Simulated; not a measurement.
# Ta10As8, r2SCAN: a self-consistent calculation at fixed positions

Program: an electronic-structure code (development build), plane waves with its own PAW datasets. The cell is strained, with displaced atoms. It was generated, and needn't be a real material.

## Input

Lengths are in Å, energies in eV and positions fractional. Keys for the starting density, mixing and convergence are left out.

```yaml
crystal:
  lattice:
    - [-0.021359, -0.045764, 6.879917]
    - [5.050046, -5.125101, 1.737409]
    - [4.923549, 4.975722, 1.67204]
  atoms:
    - { symbol: Ta, position: [0.001015, 0.988947, 0.005821] }
    - { symbol: Ta, position: [0.503908, 0.004876, 0.995432] }
    - { symbol: As, position: [0.470091, 0.770578, 0.338966] }
    - { symbol: As, position: [0.978827, 0.769024, 0.325946] }
    - { symbol: As, position: [0.142593, 0.67002, 0.768446] }
    - { symbol: As, position: [0.637683, 0.67684, 0.755089] }
    - { symbol: As, position: [0.023423, 0.234205, 0.658124] }
    - { symbol: As, position: [0.520814, 0.239199, 0.683194] }
    - { symbol: As, position: [0.35543, 0.338608, 0.243071] }
    - { symbol: As, position: [0.870248, 0.332712, 0.230865] }
    - { symbol: Ta, position: [0.344881, 0.933119, 0.670972] }
    - { symbol: Ta, position: [0.848596, 0.935851, 0.671074] }
    - { symbol: Ta, position: [0.190939, 0.317387, 0.935075] }
    - { symbol: Ta, position: [0.685817, 0.326513, 0.935434] }
    - { symbol: Ta, position: [0.147021, 0.062103, 0.32998] }
    - { symbol: Ta, position: [0.658144, 0.068366, 0.327508] }
    - { symbol: Ta, position: [0.317717, 0.669995, 0.06332] }
    - { symbol: Ta, position: [0.815391, 0.67087, 0.063886] }
kpoints:
  mp_grid: { grid: [3, 3, 3], shift: [0.0, 0.5, 0.5] }
magnetization:
  spin_polarized: false
scf:
  occupations: { method: fermi_dirac }
  lower_state_search: "off"
hamiltonian:
  pseudopotentials: { kind: paw }
  xc: r2scan
basis:
  ecutwfc: 500
```

## Result

- Free energy: -138369.5647 eV per cell, -7687.1980 eV per atom (its zero depends on the PAW datasets)
- Energy extrapolated to zero smearing: -138369.4554 eV per cell
- Valence electrons: 250
- k-points at the start of the run: 14
- Spin: not polarised

Electrons near each atom are the smooth valence density's integral over a sphere (radii in Å: Ta 1.40, As 1.40). The spheres may overlap, only waves up to 11 Å⁻¹ are summed, and the values aren't ionic charges.

| Atom | Electrons |
|---|---|
| Ta 1 | 11.32 |
| Ta 2 | 11.29 |
| As 3 | 14.32 |
| As 4 | 14.40 |
| As 5 | 14.34 |
| As 6 | 14.30 |
| As 7 | 14.30 |
| As 8 | 14.41 |
| As 9 | 14.24 |
| As 10 | 14.33 |
| Ta 11 | 11.25 |
| Ta 12 | 11.22 |
| Ta 13 | 11.23 |
| Ta 14 | 11.20 |
| Ta 15 | 11.26 |
| Ta 16 | 11.17 |
| Ta 17 | 11.20 |
| Ta 18 | 11.18 |

Long-wave Fourier components of the smooth valence density, as its integral over the cell times exp(-iG·r), in electrons:

| h k l | d, Å | Re | Im |
|---|---|---|---|
| 0 1 0 | 7.190 | 22.4 | 0.64 |
| 0 0 1 | 7.011 | 20.2 | 0.27 |
| 1 0 0 | 6.517 | 1.10 | -1.62 |
| 1 1 0 | 5.513 | 1.48 | 0.87 |
| 1 0 1 | 5.410 | -0.87 | -3.11 |
| 0 1 -1 | 5.049 | -18.4 | -1.10 |
| 0 1 1 | 4.991 | -18.7 | -0.01 |
| 1 1 1 | 4.768 | -0.52 | 2.66 |
| 1 -1 0 | 4.349 | 0.83 | 1.08 |
| 1 0 -1 | 4.319 | 0.12 | 4.32 |
| 1 1 -1 | 4.000 | -0.14 | 4.19 |
| 1 -1 1 | 3.983 | 0.00 | -3.30 |
| 0 2 0 | 3.595 | -47.9 | 2.91 |
| 1 2 0 | 3.515 | 1.16 | 1.35 |

This state isn't known to be the ground state.
